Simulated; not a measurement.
# S4Nb2Na2, PBE: a self-consistent calculation at fixed positions

Program: an electronic-structure code (development build), plane waves with its own PAW datasets. The cell is strained, with displaced atoms. It was generated, and needn't be a real material.

## Input

Lengths are in Å, energies in eV and positions fractional. Keys for the starting density, mixing and convergence are left out.

```yaml
crystal:
  lattice:
    - [1.665043, 2.868645, 0.024323]
    - [-1.86462, 2.983871, -0.070187]
    - [0.40769, -0.114225, 13.868268]
  atoms:
    - { symbol: S, position: [0.369989, 0.335933, 0.148518] }
    - { symbol: S, position: [0.609866, 0.684076, 0.639943] }
    - { symbol: S, position: [0.346625, 0.298839, 0.360072] }
    - { symbol: S, position: [0.619448, 0.643382, 0.861858] }
    - { symbol: Nb, position: [0.009517, 0.992476, 0.243068] }
    - { symbol: Nb, position: [0.006568, 0.055856, 0.752253] }
    - { symbol: Na, position: [0.018323, 0.969069, 0.986226] }
    - { symbol: Na, position: [0.029914, 0.032584, 0.50596] }
kpoints:
  mp_grid: { grid: [6, 6, 2], shift: [0.0, 0.5, 0.5] }
magnetization:
  spin_polarized: false
scf:
  occupations: { method: fermi_dirac }
  lower_state_search: "off"
hamiltonian:
  pseudopotentials: { kind: paw }
  xc: pbe
basis:
  ecutwfc: 420
```

## Result

- Free energy: -15693.6832 eV per cell, -1961.7104 eV per atom (its zero depends on the PAW datasets)
- Energy extrapolated to zero smearing: -15693.6705 eV per cell
- Valence electrons: 68
- k-points at the start of the run: 36
- Spin: not polarised

Electrons near each atom are the smooth valence density's integral over a sphere (radii in Å: S 1.32, Nb 1.40, Na 1.40). The spheres may overlap, only waves up to 11 Å⁻¹ are summed, and the values aren't ionic charges.

| Atom | Electrons |
|---|---|
| S 1 | 5.67 |
| S 2 | 5.54 |
| S 3 | 5.47 |
| S 4 | 5.61 |
| Nb 5 | 11.57 |
| Nb 6 | 11.48 |
| Na 7 | 8.45 |
| Na 8 | 8.41 |

Long-wave Fourier components of the smooth valence density, as the integral over the cell of the density times exp(-iG·r), in electrons:

| h k l | d, Å | Re | Im |
|---|---|---|---|
| 0 0 1 | 13.851 | 0.49 | 0.85 |
| 0 0 2 | 6.926 | -10.4 | 0.31 |
| 0 0 3 | 4.617 | -2.07 | 3.51 |
| 0 0 4 | 3.463 | 16.9 | 3.03 |
| 0 1 0 | 3.107 | 21.7 | -2.45 |
| 0 1 -1 | 3.068 | 4.57 | 2.70 |
| 0 1 1 | 2.996 | -4.96 | 2.68 |
| 1 0 0 | 2.930 | 19.1 | -3.24 |
| 1 1 0 | 2.921 | 22.2 | -5.14 |
| 0 1 -2 | 2.896 | 0.79 | 2.02 |
| 1 0 1 | 2.890 | -5.15 | 1.16 |
| 1 1 -1 | 2.866 | -7.75 | 1.74 |
| 1 1 1 | 2.851 | 11.0 | 4.41 |
| 1 0 -1 | 2.844 | 5.67 | 0.37 |

This state isn't known to be the ground state.
